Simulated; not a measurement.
# BiN2Th2, PBE: a self-consistent calculation at fixed positions

Program: an electronic-structure code (development build), plane waves with its own PAW datasets. The cell matches entry 2106253 of the Crystallography Open Database, at 1.035 times its volume per atom.

## Input

Lengths are in Å, energies in eV and positions fractional. Keys for the starting density, mixing and convergence are left out.

```yaml
crystal:
  lattice:
    - [0.0, 4.122457, 0.0]
    - [4.122457, 0.0, 0.0]
    - [2.061229, 2.061229, -6.889309]
  atoms:
    - { symbol: Bi, position: [0.0, 0.0, 0.0] }
    - { symbol: "N", position: [0.25, 0.75, 0.5] }
    - { symbol: "N", position: [0.75, 0.25, 0.5] }
    - { symbol: Th, position: [0.344, 0.344, 0.312] }
    - { symbol: Th, position: [0.656, 0.656, 0.688] }
kpoints:
  mp_grid: { grid: [5, 5, 3], shift: [0.5, 0.5, 0.0] }
magnetization:
  spin_polarized: false
scf:
  occupations: { method: fermi_dirac }
  lower_state_search: "off"
hamiltonian:
  pseudopotentials: { kind: paw }
  xc: pbe
basis:
  ecutwfc: 420
```

## Result

- Free energy: -39638.6245 eV per cell, -7927.7249 eV per atom (its zero depends on the PAW datasets)
- Energy extrapolated to zero smearing: -39638.5681 eV per cell
- Valence electrons: 49
- k-points at the start of the run: 24
- Spin: not polarised

Electrons near each atom are the smooth valence density's integral over a sphere (radii in Å: Bi 1.40, N 1.02, Th 1.40). The spheres may overlap, only waves up to 11 Å⁻¹ are summed, and the values aren't ionic charges.

| Atom | Electrons |
|---|---|
| Bi 1 | 12.91 |
| N 2 | 4.85 |
| N 3 | 4.85 |
| Th 4 | 8.57 |
| Th 5 | 8.57 |

Long-wave Fourier components of the smooth valence density, as its integral over the cell times exp(-iG·r), in electrons:

| h k l | d, Å | Re | Im |
|---|---|---|---|
| 0 0 1 | 6.889 | -3.67 | 0.00 |
| 0 1 0 | 3.950 | 3.56 | 0.00 |
| 1 0 0 | 3.950 | 3.56 | 0.00 |
| 0 1 1 | 3.950 | 3.57 | 0.00 |
| 1 0 1 | 3.950 | 3.57 | 0.00 |
| 0 0 2 | 3.445 | 9.87 | 0.00 |
| 0 1 2 | 3.068 | 16.0 | 0.00 |
| 0 1 -1 | 3.068 | 16.0 | 0.00 |
| 1 0 2 | 3.068 | 16.0 | 0.00 |
| 1 0 -1 | 3.068 | 16.0 | 0.00 |
| 1 1 1 | 2.915 | 8.04 | 0.00 |
| 1 -1 0 | 2.915 | 8.04 | 0.00 |
| 1 1 0 | 2.685 | 10.9 | 0.00 |
| 1 1 2 | 2.685 | 10.9 | 0.00 |

This state isn't known to be the ground state.
